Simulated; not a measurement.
# Re2Ga2Si4Hf2Te2, PBE: a self-consistent calculation at fixed positions

Program: an electronic-structure code (development build), plane waves with its own PAW datasets. The cell is a stack of two films. It was generated, and needn't be a real material.

## Input

Lengths are in Å, energies in eV and positions fractional. Keys for the starting density, mixing and convergence are left out.

```yaml
crystal:
  lattice:
    - [8.787712, -0.00082, -0.020019]
    - [-0.000317, 3.431539, 0.023716]
    - [-0.01783, 0.054725, 7.925525]
  atoms:
    - { symbol: Re, position: [0.11956, 0.011977, 0.078138] }
    - { symbol: Re, position: [0.642189, 0.506736, 0.239777] }
    - { symbol: Ga, position: [0.299914, 0.539537, 0.240489] }
    - { symbol: Ga, position: [0.465131, 0.014574, 0.081267] }
    - { symbol: Si, position: [0.800242, 0.044165, 0.091162] }
    - { symbol: Si, position: [0.968499, 0.558662, 0.243022] }
    - { symbol: Hf, position: [0.942945, 0.531258, 0.811525] }
    - { symbol: Hf, position: [0.511771, 0.020126, 0.543631] }
    - { symbol: Si, position: [0.721659, 0.540247, 0.536109] }
    - { symbol: Si, position: [0.731635, 0.041214, 0.820792] }
    - { symbol: Te, position: [0.366978, 0.557871, 0.825461] }
    - { symbol: Te, position: [0.096964, 0.055496, 0.546387] }
kpoints:
  mp_grid: { grid: [2, 5, 3], shift: [0.0, 0.5, 0.0] }
magnetization:
  spin_polarized: false
scf:
  occupations: { method: fermi_dirac }
  lower_state_search: "off"
hamiltonian:
  pseudopotentials: { kind: paw }
  xc: pbe
basis:
  ecutwfc: 420
```

## Result

- Free energy: -77244.9556 eV per cell, -6437.0796 eV per atom (its zero depends on the PAW datasets)
- Energy extrapolated to zero smearing: -77244.8142 eV per cell
- Valence electrons: 156
- k-points at the start of the run: 16
- Spin: not polarised

Electrons near each atom are the smooth valence density's integral over a sphere (radii in Å: Re 1.40, Ga 1.40, Si 1.40, Hf 1.40, Te 1.40). The spheres may overlap, only waves up to 11 Å⁻¹ are summed, and the values aren't ionic charges.

| Atom | Electrons |
|---|---|
| Re 1 | 13.54 |
| Re 2 | 13.68 |
| Ga 3 | 12.09 |
| Ga 4 | 12.24 |
| Si 5 | 3.76 |
| Si 6 | 3.38 |
| Hf 7 | 24.04 |
| Hf 8 | 23.99 |
| Si 9 | 3.55 |
| Si 10 | 3.62 |
| Te 11 | 14.09 |
| Te 12 | 14.04 |

Long-wave Fourier components of the smooth valence density, as its integral over the cell times exp(-iG·r), in electrons:

| h k l | d, Å | Re | Im |
|---|---|---|---|
| 1 0 0 | 8.788 | -10.2 | -11.3 |
| 0 0 1 | 7.925 | 3.86 | 6.73 |
| 1 0 -1 | 5.899 | 18.5 | -22.6 |
| 1 0 1 | 5.872 | 9.71 | 12.9 |
| 2 0 0 | 4.394 | 35.0 | 0.92 |
| 0 0 2 | 3.962 | -4.47 | -14.8 |
| 2 0 -1 | 3.850 | 13.5 | -3.01 |
| 2 0 1 | 3.835 | -32.9 | 41.0 |
| 1 0 -2 | 3.618 | -3.63 | -21.1 |
| 1 0 2 | 3.606 | -18.9 | 8.47 |
| 0 1 0 | 3.431 | 0.57 | 2.76 |
| 1 -1 0 | 3.196 | -16.7 | -8.74 |
| 1 1 0 | 3.196 | -14.3 | -8.47 |
| 0 1 1 | 3.165 | -21.9 | -0.19 |

This state isn't known to be the ground state.
